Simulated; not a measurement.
# H4Cl4O6Mo2Al, PBE: a self-consistent calculation at fixed positions

Program: an electronic-structure code (development build), plane waves with its own PAW datasets. The cell is a crystal's, with a point defect. It was generated, and needn't be a real material.

## Input

Lengths are in Å, energies in eV and positions fractional. Keys for the starting density, mixing and convergence are left out.

```yaml
crystal:
  lattice:
    - [9.432996, 0.0492, 0.011063]
    - [0.020735, 3.925149, 0.007536]
    - [0.008286, 0.013392, 7.045483]
  atoms:
    - { symbol: H, position: [0.129094, 0.211145, 0.04296] }
    - { symbol: H, position: [0.378801, 0.773187, 0.538982] }
    - { symbol: H, position: [0.886734, 0.216909, 0.051799] }
    - { symbol: H, position: [0.617185, 0.787524, 0.53789] }
    - { symbol: Cl, position: [0.24548, 0.219006, 0.19925] }
    - { symbol: Cl, position: [0.255681, 0.749753, 0.705897] }
    - { symbol: Cl, position: [0.769946, 0.263482, 0.198497] }
    - { symbol: Cl, position: [0.736919, 0.730575, 0.709544] }
    - { symbol: O, position: [0.99288, 0.712237, 0.199114] }
    - { symbol: O, position: [0.505294, 0.235215, 0.711051] }
    - { symbol: O, position: [0.989396, 0.232713, 0.500535] }
    - { symbol: O, position: [0.503342, 0.735125, 0.989405] }
    - { symbol: O, position: [0.000967, 0.243844, 0.905816] }
    - { symbol: O, position: [0.498399, 0.749094, 0.426314] }
    - { symbol: Mo, position: [0.017688, 0.299523, 0.245974] }
    - { symbol: Mo, position: [0.485763, 0.671757, 0.752527] }
    - { symbol: Al, position: [0.487025, 0.246931, 0.113234] }
kpoints:
  mp_grid: { grid: [2, 5, 3], shift: [0.5, 0.5, 0.0] }
magnetization:
  spin_polarized: false
scf:
  occupations: { method: fermi_dirac }
  lower_state_search: "off"
hamiltonian:
  pseudopotentials: { kind: paw }
  xc: pbe
basis:
  ecutwfc: 420
```

## Result

- Free energy: -18229.3036 eV per cell, -1072.3120 eV per atom (its zero depends on the PAW datasets)
- Energy extrapolated to zero smearing: -18229.1856 eV per cell
- Valence electrons: 99
- k-points at the start of the run: 15
- Spin: not polarised

Electrons near each atom are the smooth valence density's integral over a sphere (radii in Å: H 0.66, Cl 1.28, O 0.95, Mo 1.40, Al 1.40). The spheres may overlap, only waves up to 11 Å⁻¹ are summed, and the values aren't ionic charges.

| Atom | Electrons |
|---|---|
| H 1 | 0.66 |
| H 2 | 0.65 |
| H 3 | 0.66 |
| H 4 | 0.60 |
| Cl 5 | 6.50 |
| Cl 6 | 6.33 |
| Cl 7 | 6.35 |
| Cl 8 | 6.24 |
| O 9 | 5.81 |
| O 10 | 5.74 |
| O 11 | 5.52 |
| O 12 | 5.84 |
| O 13 | 5.39 |
| O 14 | 5.54 |
| Mo 15 | 14.00 |
| Mo 16 | 14.10 |
| Al 17 | 1.88 |

Long-wave Fourier components of the smooth valence density, as its integral over the cell times exp(-iG·r), in electrons:

| h k l | d, Å | Re | Im |
|---|---|---|---|
| 1 0 0 | 9.433 | -2.10 | -1.90 |
| 0 0 1 | 7.045 | 2.63 | 0.11 |
| 1 0 1 | 5.651 | 2.94 | -29.1 |
| 1 0 -1 | 5.638 | 3.58 | 28.5 |
| 2 0 0 | 4.716 | 33.5 | 0.96 |
| 0 1 0 | 3.925 | -7.39 | -1.68 |
| 2 0 1 | 3.923 | -0.87 | -0.17 |
| 2 0 -1 | 3.915 | 2.16 | -0.67 |
| 1 1 0 | 3.637 | 1.04 | -29.5 |
| 1 -1 0 | 3.610 | 1.19 | 27.3 |
| 0 0 2 | 3.523 | -22.9 | -7.65 |
| 0 1 1 | 3.434 | -19.9 | -4.48 |
| 0 1 -1 | 3.423 | 17.6 | -2.92 |
| 1 0 2 | 3.303 | -0.66 | 0.66 |

This state isn't known to be the ground state.
